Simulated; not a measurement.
# Cu4S6Sn2, PBE: a self-consistent calculation at fixed positions

Program: an electronic-structure code (development build), plane waves with its own PAW datasets. The cell is strained, with displaced atoms. It was generated, and needn't be a real material.

## Input

Lengths are in Å, energies in eV and positions fractional. Keys for the starting density, mixing and convergence are left out.

```yaml
crystal:
  lattice:
    - [6.511235, 0.044447, 0.009971]
    - [3.217079, -5.691555, 0.080291]
    - [2.156187, 0.096857, -6.0665]
  atoms:
    - { symbol: Cu, position: [0.237504, 0.503778, 0.494669] }
    - { symbol: Cu, position: [0.750845, 0.495837, 0.962447] }
    - { symbol: Cu, position: [0.400309, 0.178776, 0.007896] }
    - { symbol: Cu, position: [0.53665, 0.827883, 0.534299] }
    - { symbol: S, position: [0.778885, 0.132421, 0.859296] }
    - { symbol: S, position: [0.955595, 0.827926, 0.396799] }
    - { symbol: S, position: [0.576477, 0.573914, 0.371902] }
    - { symbol: S, position: [0.103179, 0.472255, 0.890255] }
    - { symbol: S, position: [0.462091, 0.803626, 0.883336] }
    - { symbol: S, position: [0.272303, 0.198321, 0.397484] }
    - { symbol: Sn, position: [0.074811, 0.809672, 0.998795] }
    - { symbol: Sn, position: [0.924281, 0.162581, 0.500555] }
kpoints:
  mp_grid: { grid: [4, 3, 3], shift: [0.0, 0.0, 0.0] }
magnetization:
  spin_polarized: false
scf:
  occupations: { method: fermi_dirac }
  lower_state_search: "off"
hamiltonian:
  pseudopotentials: { kind: paw }
  xc: pbe
basis:
  ecutwfc: 420
```

## Result

- Free energy: -43962.2248 eV per cell, -3663.5187 eV per atom (its zero depends on the PAW datasets)
- Energy extrapolated to zero smearing: -43962.2089 eV per cell
- Valence electrons: 140
- k-points at the start of the run: 19
- Spin: not polarised

Electrons near each atom are the smooth valence density's integral over a sphere (radii in Å: Cu 1.40, S 1.32, Sn 1.40). The spheres may overlap, only waves up to 11 Å⁻¹ are summed, and the values aren't ionic charges.

| Atom | Electrons |
|---|---|
| Cu 1 | 19.04 |
| Cu 2 | 18.91 |
| Cu 3 | 18.77 |
| Cu 4 | 19.17 |
| S 5 | 5.70 |
| S 6 | 5.60 |
| S 7 | 5.62 |
| S 8 | 5.65 |
| S 9 | 5.67 |
| S 10 | 5.69 |
| Sn 11 | 12.54 |
| Sn 12 | 12.67 |

Long-wave Fourier components of the smooth valence density, as its integral over the cell times exp(-iG·r), in electrons:

| h k l | d, Å | Re | Im |
|---|---|---|---|
| 0 0 1 | 6.068 | -0.84 | 7.28 |
| 0 1 0 | 5.712 | -9.42 | 2.53 |
| 1 0 0 | 5.416 | -9.59 | -6.66 |
| 1 1 0 | 5.399 | -10.6 | -3.40 |
| 1 0 1 | 4.846 | -6.09 | 8.59 |
| 1 1 1 | 4.749 | 3.01 | -1.73 |
| 0 1 -1 | 4.216 | 0.51 | -11.3 |
| 0 1 1 | 4.105 | -4.38 | -13.0 |
| 1 1 -1 | 3.567 | -10.0 | -0.23 |
| 1 0 -1 | 3.537 | 7.35 | 12.5 |
| 1 -1 0 | 3.241 | -1.11 | 3.19 |
| 1 2 0 | 3.230 | 7.12 | 4.95 |
| 2 1 1 | 3.202 | -0.86 | -2.82 |
| 1 -1 1 | 3.129 | -9.75 | -76.4 |

This state isn't known to be the ground state.
